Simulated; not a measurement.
# S8Y4K2Cu2, a composed functional: a self-consistent calculation at fixed positions

Program: an electronic-structure code (development build), plane waves with its own PAW datasets. The cell is strained, with displaced atoms. It was generated, and needn't be a real material.

## Input

Lengths are in Å, energies in eV and positions fractional. Keys for the starting density, mixing and convergence are left out.

```yaml
crystal:
  lattice:
    - [3.898183, 0.007324, -0.055377]
    - [1.936712, -6.644624, -0.209508]
    - [0.191739, -0.372441, -13.290384]
  atoms:
    - { symbol: S, position: [0.257391, 0.47312, 0.388041] }
    - { symbol: S, position: [0.733583, 0.53177, 0.890352] }
    - { symbol: S, position: [0.739255, 0.522187, 0.609392] }
    - { symbol: S, position: [0.260961, 0.476274, 0.109569] }
    - { symbol: "Y", position: [0.365774, 0.272469, 0.938248] }
    - { symbol: "Y", position: [0.639115, 0.726663, 0.43315] }
    - { symbol: "Y", position: [0.631588, 0.732026, 0.061349] }
    - { symbol: "Y", position: [0.361988, 0.264925, 0.564903] }
    - { symbol: S, position: [0.006057, 0.994702, 0.00128] }
    - { symbol: S, position: [0.997303, 0.001027, 0.499021] }
    - { symbol: K, position: [0.108633, 0.780102, 0.751163] }
    - { symbol: K, position: [0.905278, 0.221381, 0.248552] }
    - { symbol: S, position: [0.429431, 0.134988, 0.749824] }
    - { symbol: S, position: [0.56841, 0.872431, 0.251683] }
    - { symbol: Cu, position: [0.829748, 0.329467, 0.748223] }
    - { symbol: Cu, position: [0.164966, 0.675054, 0.251652] }
kpoints:
  mp_grid: { grid: [5, 3, 2], shift: [0.0, 0.5, 0.5] }
magnetization:
  spin_polarized: false
scf:
  occupations: { method: cold, width: 0.056 }
  lower_state_search: "off"
hamiltonian:
  pseudopotentials: { kind: paw }
  xc: { exchange: r2scan, correlation: pbe }
basis:
  ecutwfc: 500
```

## Result

- Free energy: -39062.1105 eV per cell, -2441.3819 eV per atom (its zero depends on the PAW datasets)
- Energy extrapolated to zero smearing: -39062.1105 eV per cell
- Valence electrons: 148
- k-points at the start of the run: 15
- Spin: not polarised

Electrons near each atom are the smooth valence density's integral over a sphere (radii in Å: S 1.32, Y 1.40, K 1.40, Cu 1.40). The spheres may overlap, only waves up to 11 Å⁻¹ are summed, and the values aren't ionic charges.

| Atom | Electrons |
|---|---|
| S 1 | 5.62 |
| S 2 | 5.55 |
| S 3 | 5.62 |
| S 4 | 5.56 |
| Y 5 | 8.85 |
| Y 6 | 8.90 |
| Y 7 | 8.88 |
| Y 8 | 8.89 |
| S 9 | 5.48 |
| S 10 | 5.42 |
| K 11 | 7.88 |
| K 12 | 7.88 |
| S 13 | 5.57 |
| S 14 | 5.56 |
| Cu 15 | 18.87 |
| Cu 16 | 18.86 |

Long-wave Fourier components of the smooth valence density, as the integral over the cell of the density times exp(-iG·r), in electrons:

| h k l | d, Å | Re | Im |
|---|---|---|---|
| 0 0 1 | 13.271 | -0.09 | -0.25 |
| 0 1 0 | 6.641 | -21.3 | 0.29 |
| 0 0 2 | 6.636 | -22.1 | 0.23 |
| 0 1 1 | 6.075 | 35.2 | 0.16 |
| 0 1 -1 | 5.811 | -34.8 | 1.04 |
| 0 1 2 | 4.830 | 8.40 | -0.39 |
| 0 1 -2 | 4.569 | 11.7 | 0.33 |
| 0 0 3 | 4.424 | 2.15 | -0.15 |
| 0 1 3 | 3.780 | -0.47 | 0.79 |
| 1 0 0 | 3.744 | 8.05 | -0.34 |
| 1 1 0 | 3.734 | 7.93 | -0.42 |
| 1 1 1 | 3.636 | 17.7 | 0.71 |
| 1 0 1 | 3.615 | -19.4 | -1.19 |
| 1 0 -1 | 3.592 | 18.2 | 0.52 |

This state isn't known to be the ground state.
